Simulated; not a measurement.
# PbCrF3, a composed functional: a self-consistent calculation at fixed positions

Program: an electronic-structure code (development build), plane waves with its own PAW datasets. The cell is a known structure type with other elements put in, at an estimated volume. It was generated, and needn't be a real material.

## Input

Lengths are in Å, energies in eV and positions fractional. Keys for the starting density, mixing and convergence are left out.

```yaml
crystal:
  lattice:
    - [4.05117153, 0.0, 0.0]
    - [0.0, 4.05117153, 0.0]
    - [0.0, 0.0, 4.29646408]
  atoms:
    - { symbol: Pb, position: [0.0, 0.0, 0.0], spin: 0.0 }
    - { symbol: Cr, position: [0.5, 0.5, 0.5368], spin: 3.0 }
    - { symbol: F, position: [0.5, 0.5, 0.11], spin: 0.0 }
    - { symbol: F, position: [0.5, 0.0, 0.609], spin: 0.0 }
    - { symbol: F, position: [0.0, 0.5, 0.609], spin: 0.0 }
kpoints:
  mp_grid: { grid: [5, 5, 4], shift: [0, 0, 0] }
magnetization:
  spin_polarized: true
scf:
  occupations: { method: gaussian, width: 0.1397 }
  lower_state_search: full
hamiltonian:
  pseudopotentials: { kind: paw }
  xc: { preset: r2scan0, exx: 0.147 }
basis:
  ecutwfc: 500
```

## Result

- Free energy: -17730.6129 eV per cell, -3546.1226 eV per atom (its zero depends on the PAW datasets)
- Energy extrapolated to zero smearing: -17730.6119 eV per cell
- Valence electrons: 49
- k-points at the start of the run: 18
- Spin: collinear
- Total spin moment of the cell: about 4.1 μB

Electrons near each atom are the smooth valence density's integral over a sphere (radii in Å: Pb 1.40, Cr 1.40, F 0.96). The spheres may overlap, only waves up to 11 Å⁻¹ are summed, and the values aren't ionic charges. The spin moments are the program's own, from other spheres that don't overlap.

| Atom | Electrons | Spin moment, μB |
|---|---|---|
| Pb 1 | 11.80 | 0.01 |
| Cr 2 | 13.65 | 2.97 |
| F 3 | 6.79 | 0.07 |
| F 4 | 6.79 | 0.07 |
| F 5 | 6.78 | 0.02 |

Long-wave Fourier components of the smooth valence density, as its integral over the cell times exp(-iG·r), in electrons:

| h k l | d, Å | Re | Im |
|---|---|---|---|
| 0 0 1 | 4.296 | -5.79 | 6.40 |
| 0 1 0 | 4.051 | -7.54 | 0.00 |
| 1 0 0 | 4.051 | -7.63 | 0.00 |
| 0 1 1 | 2.947 | 12.1 | 1.35 |
| 0 1 -1 | 2.947 | 12.1 | -1.35 |
| 1 0 1 | 2.947 | 12.2 | 1.32 |
| 1 0 -1 | 2.947 | 12.2 | -1.32 |
| 1 1 0 | 2.865 | 10.9 | 0.00 |
| 1 -1 0 | 2.865 | 10.9 | 0.00 |
| 1 1 1 | 2.383 | 8.89 | -7.19 |
| 1 1 -1 | 2.383 | 8.89 | 7.19 |
| 1 -1 1 | 2.383 | 8.89 | -7.19 |
| 1 -1 -1 | 2.383 | 8.89 | 7.19 |
| 0 0 2 | 2.148 | 13.9 | -16.0 |

This state isn't known to be the ground state. A hybrid can settle in a wrong state on a partly filled d or f shell, so these values are doubtful.
